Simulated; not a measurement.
# MnF3Cs, HSE06: a self-consistent calculation at fixed positions

Program: an electronic-structure code (development build), plane waves with its own PAW datasets. The cell is a known structure type with other elements put in, at an estimated volume. It was generated, and needn't be a real material.

## Input

Lengths are in Å, energies in eV and positions fractional. Keys for the starting density, mixing and convergence are left out.

```yaml
crystal:
  lattice:
    - [4.305115, 0.0, 0.0]
    - [0.0, 4.305115, 0.0]
    - [0.0, 0.0, 4.305115]
  atoms:
    - { symbol: Mn, position: [0.5, 0.5, 0.5], spin: 4.5 }
    - { symbol: F, position: [0.0, 0.5, 0.5] }
    - { symbol: F, position: [0.5, 0.0, 0.5] }
    - { symbol: F, position: [0.5, 0.5, 0.0] }
    - { symbol: Cs, position: [0.0, 0.0, 0.0] }
kpoints:
  mp_grid: { grid: [3, 3, 3], shift: [0, 0, 0] }
magnetization:
  spin_polarized: true
scf:
  occupations: { method: cold, width: 0.0342 }
hamiltonian:
  pseudopotentials: { kind: paw }
  xc: hse06
basis:
  ecutwfc: 420
```

## Result

The hybrid ran on the mesh above. Its free energy and density were then corrected to a 4×4×4 mesh, by adding the change that a PBE run showed between the two meshes.

- Free energy: -12003.9905 eV per cell, -2400.7981 eV per atom (its zero depends on the PAW datasets)
- Valence electrons: 45
- k-points at the start of the run: 4
- Spin: collinear
- Total spin moment of the cell: about 5.0 μB

Electrons near each atom are the smooth valence density's integral over a sphere (radii in Å: Mn 1.40, F 0.96, Cs 1.40). The spheres may overlap, only waves up to 11 Å⁻¹ are summed, and the values aren't ionic charges. The spin moments are the program's own, from other spheres that don't overlap.

| Atom | Electrons | Spin moment, μB |
|---|---|---|
| Mn 1 | 13.96 | 4.32 |
| F 2 | 6.76 | 0.06 |
| F 3 | 6.76 | 0.06 |
| F 4 | 6.76 | 0.06 |
| Cs 5 | 6.74 | 0.00 |

Long-wave Fourier components of the smooth valence density, as its integral over the cell times exp(-iG·r), in electrons:

| h k l | d, Å | Re | Im |
|---|---|---|---|
| 0 0 1 | 4.305 | -13.3 | 0.00 |
| 0 1 0 | 4.305 | -13.3 | 0.00 |
| 1 0 0 | 4.305 | -13.3 | 0.00 |
| 0 1 1 | 3.044 | 7.88 | 0.00 |
| 0 1 -1 | 3.044 | 7.88 | 0.00 |
| 1 0 1 | 3.044 | 7.88 | 0.00 |
| 1 0 -1 | 3.044 | 7.88 | 0.00 |
| 1 1 0 | 3.044 | 7.88 | 0.00 |
| 1 -1 0 | 3.044 | 7.88 | 0.00 |
| 1 1 1 | 2.486 | 7.41 | 0.00 |
| 1 1 -1 | 2.486 | 7.41 | 0.00 |
| 1 -1 1 | 2.486 | 7.41 | 0.00 |
| 1 -1 -1 | 2.486 | 7.41 | 0.00 |
| 0 0 2 | 2.153 | 22.2 | 0.00 |

This state isn't known to be the ground state.
